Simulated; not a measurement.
# O3NiLa, HSE06: a self-consistent calculation at fixed positions

Program: an electronic-structure code (development build), plane waves with its own PAW datasets. The cell is a known structure type with other elements put in, at an estimated volume. It was generated, and needn't be a real material.

## Input

Lengths are in Å, energies in eV and positions fractional. Keys for the starting density, mixing and convergence are left out.

```yaml
crystal:
  lattice:
    - [3.88785095, 0.0, 0.0]
    - [0.0, 3.88785095, 0.0]
    - [0.0, 0.0, 3.88785095]
  atoms:
    - { symbol: O, position: [0.5, 0.5, 0.0] }
    - { symbol: O, position: [0.0, 0.5, 0.5] }
    - { symbol: O, position: [0.5, 0.0, 0.5] }
    - { symbol: Ni, position: [0.5, 0.5, 0.5], spin: 2.0 }
    - { symbol: La, position: [0.0, 0.0, 0.0] }
kpoints:
  mp_grid: { grid: [5, 5, 5], shift: [0, 0, 0] }
magnetization:
  spin_polarized: true
scf:
  occupations: { method: fermi_dirac }
hamiltonian:
  pseudopotentials: { kind: paw }
  xc: hse06
basis:
  ecutwfc: 420
```

## Result

- Free energy: -13797.1898 eV per cell, -2759.4380 eV per atom (its zero depends on the PAW datasets)
- Energy extrapolated to zero smearing: -13797.1833 eV per cell
- Valence electrons: 47
- k-points at the start of the run: 10
- Spin: collinear, with every site's spin moment under 0.01 μB

Electrons near each atom are the smooth valence density's integral over a sphere (radii in Å: O 0.95, Ni 1.38, La 1.40). The spheres may overlap, only waves up to 11 Å⁻¹ are summed, and the values aren't ionic charges.

| Atom | Electrons |
|---|---|
| O 1 | 5.69 |
| O 2 | 5.69 |
| O 3 | 5.69 |
| Ni 4 | 18.52 |
| La 5 | 7.99 |

Long-wave Fourier components of the smooth valence density, as its integral over the cell times exp(-iG·r), in electrons:

| h k l | d, Å | Re | Im |
|---|---|---|---|
| 0 0 1 | 3.888 | -14.3 | 0.00 |
| 0 1 0 | 3.888 | -14.3 | 0.00 |
| 1 0 0 | 3.888 | -14.3 | 0.00 |
| 0 1 1 | 2.749 | 12.0 | 0.00 |
| 0 1 -1 | 2.749 | 12.0 | 0.00 |
| 1 0 1 | 2.749 | 12.0 | 0.00 |
| 1 0 -1 | 2.749 | 12.0 | 0.00 |
| 1 1 0 | 2.749 | 12.0 | 0.00 |
| 1 -1 0 | 2.749 | 12.0 | 0.00 |
| 1 1 1 | 2.245 | 1.20 | 0.00 |
| 1 1 -1 | 2.245 | 1.20 | 0.00 |
| 1 -1 1 | 2.245 | 1.20 | 0.00 |
| 1 -1 -1 | 2.245 | 1.20 | 0.00 |
| 0 0 2 | 1.944 | 20.1 | 0.00 |

A later search on this cell and these settings reached a state 104 meV per atom lower, so the state above isn't the ground state.
